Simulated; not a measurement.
# Y3Ag3Mg3, a composed functional: a self-consistent calculation at fixed positions

Program: an electronic-structure code (development build), plane waves with its own PAW datasets. The cell is strained, with displaced atoms. It was generated, and needn't be a real material.

## Input

Lengths are in Å, energies in eV and positions fractional. Keys for the starting density, mixing and convergence are left out.

```yaml
crystal:
  lattice:
    - [3.868109, 6.504616, -0.1705]
    - [-3.784521, 6.456357, 0.013263]
    - [-0.099257, -0.049034, 4.066186]
  atoms:
    - { symbol: "Y", position: [0.593637, 0.407885, 0.508125] }
    - { symbol: "Y", position: [0.401301, 0.004722, 0.512483] }
    - { symbol: "Y", position: [0.006487, 0.573534, 0.473234] }
    - { symbol: Ag, position: [0.321004, 0.341128, 0.005689] }
    - { symbol: Ag, position: [0.679877, 0.674958, 0.996488] }
    - { symbol: Ag, position: [0.010144, 0.993103, 0.473907] }
    - { symbol: Mg, position: [0.235351, 0.751404, 0.014272] }
    - { symbol: Mg, position: [0.751891, 0.003672, 0.987483] }
    - { symbol: Mg, position: [0.993057, 0.260368, 0.990645] }
kpoints:
  mp_grid: { grid: [3, 3, 5], shift: [0.5, 0.5, 0.5] }
magnetization:
  spin_polarized: false
scf:
  occupations: { method: fermi_dirac }
  lower_state_search: "off"
hamiltonian:
  pseudopotentials: { kind: paw }
  xc: { exchange: r2scan, correlation: pbesol }
basis:
  ecutwfc: 500
```

## Result

- Free energy: -40223.6256 eV per cell, -4469.2917 eV per atom (its zero depends on the PAW datasets)
- Energy extrapolated to zero smearing: -40223.5119 eV per cell
- Valence electrons: 120
- k-points at the start of the run: 23
- Spin: not polarised

Electrons near each atom are the smooth valence density's integral over a sphere (radii in Å: Y 1.40, Ag 1.40, Mg 1.40). The spheres may overlap, only waves up to 11 Å⁻¹ are summed, and the values aren't ionic charges.

| Atom | Electrons |
|---|---|
| Y 1 | 8.76 |
| Y 2 | 8.78 |
| Y 3 | 8.84 |
| Ag 4 | 18.27 |
| Ag 5 | 18.24 |
| Ag 6 | 18.27 |
| Mg 7 | 9.04 |
| Mg 8 | 9.03 |
| Mg 9 | 9.07 |

Long-wave Fourier components of the smooth valence density, as its integral over the cell times exp(-iG·r), in electrons:

| h k l | d, Å | Re | Im |
|---|---|---|---|
| 1 0 0 | 6.619 | 6.60 | -1.24 |
| 0 1 0 | 6.551 | 1.95 | 0.23 |
| 1 1 0 | 6.479 | 0.38 | 0.69 |
| 0 0 1 | 4.062 | 18.6 | -2.57 |
| 1 -1 0 | 3.823 | 26.2 | 1.98 |
| 2 1 0 | 3.780 | 28.2 | -4.87 |
| 1 2 0 | 3.742 | 28.1 | 1.33 |
| 1 0 -1 | 3.548 | -11.4 | 5.23 |
| 0 1 1 | 3.498 | -15.0 | 0.29 |
| 1 1 -1 | 3.479 | -19.0 | 4.36 |
| 0 1 -1 | 3.408 | -17.1 | 1.19 |
| 1 1 1 | 3.405 | -16.3 | 0.17 |
| 1 0 1 | 3.382 | -15.3 | -1.71 |
| 2 0 0 | 3.310 | -1.22 | -2.51 |

This state isn't known to be the ground state.
